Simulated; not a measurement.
# Ir6Hf2B8, r2SCAN: a self-consistent calculation at fixed positions

Program: an electronic-structure code (development build), plane waves with its own PAW datasets. The cell is disordered. It was generated, and needn't be a real material.

## Input

Lengths are in Å, energies in eV and positions fractional. Keys for the starting density, mixing and convergence are left out.

```yaml
crystal:
  lattice:
    - [5.286701, -0.495611, -0.535484]
    - [1.160504, 6.47172, 0.737697]
    - [0.411137, -0.478174, 5.042789]
  atoms:
    - { symbol: Ir, position: [0.754515, 0.133018, 0.559957] }
    - { symbol: Ir, position: [0.900832, 0.490811, 0.680432] }
    - { symbol: Ir, position: [0.667912, 0.791683, 0.405045] }
    - { symbol: Ir, position: [0.17774, 0.163445, 0.756021] }
    - { symbol: Ir, position: [0.521437, 0.899114, 0.872179] }
    - { symbol: Ir, position: [0.239513, 0.739793, 0.566171] }
    - { symbol: Hf, position: [0.7188, 0.427749, 0.183058] }
    - { symbol: Hf, position: [0.133102, 0.672463, 0.069741] }
    - { symbol: B, position: [0.148413, 0.326263, 0.185298] }
    - { symbol: B, position: [0.896687, 0.851122, 0.738336] }
    - { symbol: B, position: [0.370866, 0.114655, 0.139923] }
    - { symbol: B, position: [0.382476, 0.407407, 0.889224] }
    - { symbol: B, position: [0.510967, 0.485814, 0.580232] }
    - { symbol: B, position: [0.09093, 0.002933, 0.251394] }
    - { symbol: B, position: [0.86807, 0.117012, 0.011369] }
    - { symbol: B, position: [0.401009, 0.270239, 0.419708] }
kpoints:
  mp_grid: { grid: [4, 3, 4], shift: [0.5, 0.0, 0.5] }
magnetization:
  spin_polarized: false
scf:
  occupations: { method: cold, width: 0.0233 }
  lower_state_search: "off"
hamiltonian:
  pseudopotentials: { kind: paw }
  xc: r2scan
basis:
  ecutwfc: 500
```

## Result

- Free energy: -104402.9897 eV per cell, -6525.1869 eV per atom (its zero depends on the PAW datasets)
- Energy extrapolated to zero smearing: -104402.9898 eV per cell
- Valence electrons: 178
- k-points at the start of the run: 24
- Spin: not polarised

Electrons near each atom are the smooth valence density's integral over a sphere (radii in Å: Ir 1.40, Hf 1.40, B 1.15). The spheres may overlap, only waves up to 11 Å⁻¹ are summed, and the values aren't ionic charges.

| Atom | Electrons |
|---|---|
| Ir 1 | 16.60 |
| Ir 2 | 16.45 |
| Ir 3 | 16.41 |
| Ir 4 | 16.61 |
| Ir 5 | 16.54 |
| Ir 6 | 16.62 |
| Hf 7 | 24.51 |
| Hf 8 | 24.45 |
| B 9 | 3.06 |
| B 10 | 3.35 |
| B 11 | 3.26 |
| B 12 | 3.06 |
| B 13 | 3.30 |
| B 14 | 2.89 |
| B 15 | 2.91 |
| B 16 | 3.35 |

Long-wave Fourier components of the smooth valence density, as the integral over the cell of the density times exp(-iG·r), in electrons:

| h k l | d, Å | Re | Im |
|---|---|---|---|
| 0 1 0 | 6.595 | -12.7 | 16.3 |
| 1 0 0 | 5.323 | 7.87 | 10.7 |
| 0 0 1 | 5.079 | -1.61 | 7.29 |
| 1 1 0 | 4.296 | 2.79 | -11.0 |
| 0 1 1 | 4.091 | -4.62 | 24.3 |
| 1 -1 0 | 4.003 | -35.3 | -7.78 |
| 0 1 -1 | 3.960 | -16.9 | -17.8 |
| 1 0 -1 | 3.699 | -12.1 | -22.3 |
| 1 0 1 | 3.651 | 21.4 | -10.6 |
| 1 1 1 | 3.299 | 2.91 | -14.7 |
| 0 2 0 | 3.298 | -9.99 | -3.65 |
| 1 1 -1 | 3.262 | -7.40 | 20.1 |
| 1 -1 -1 | 3.191 | 6.95 | -12.3 |
| 1 -1 1 | 3.099 | -25.3 | -15.6 |

This state isn't known to be the ground state.
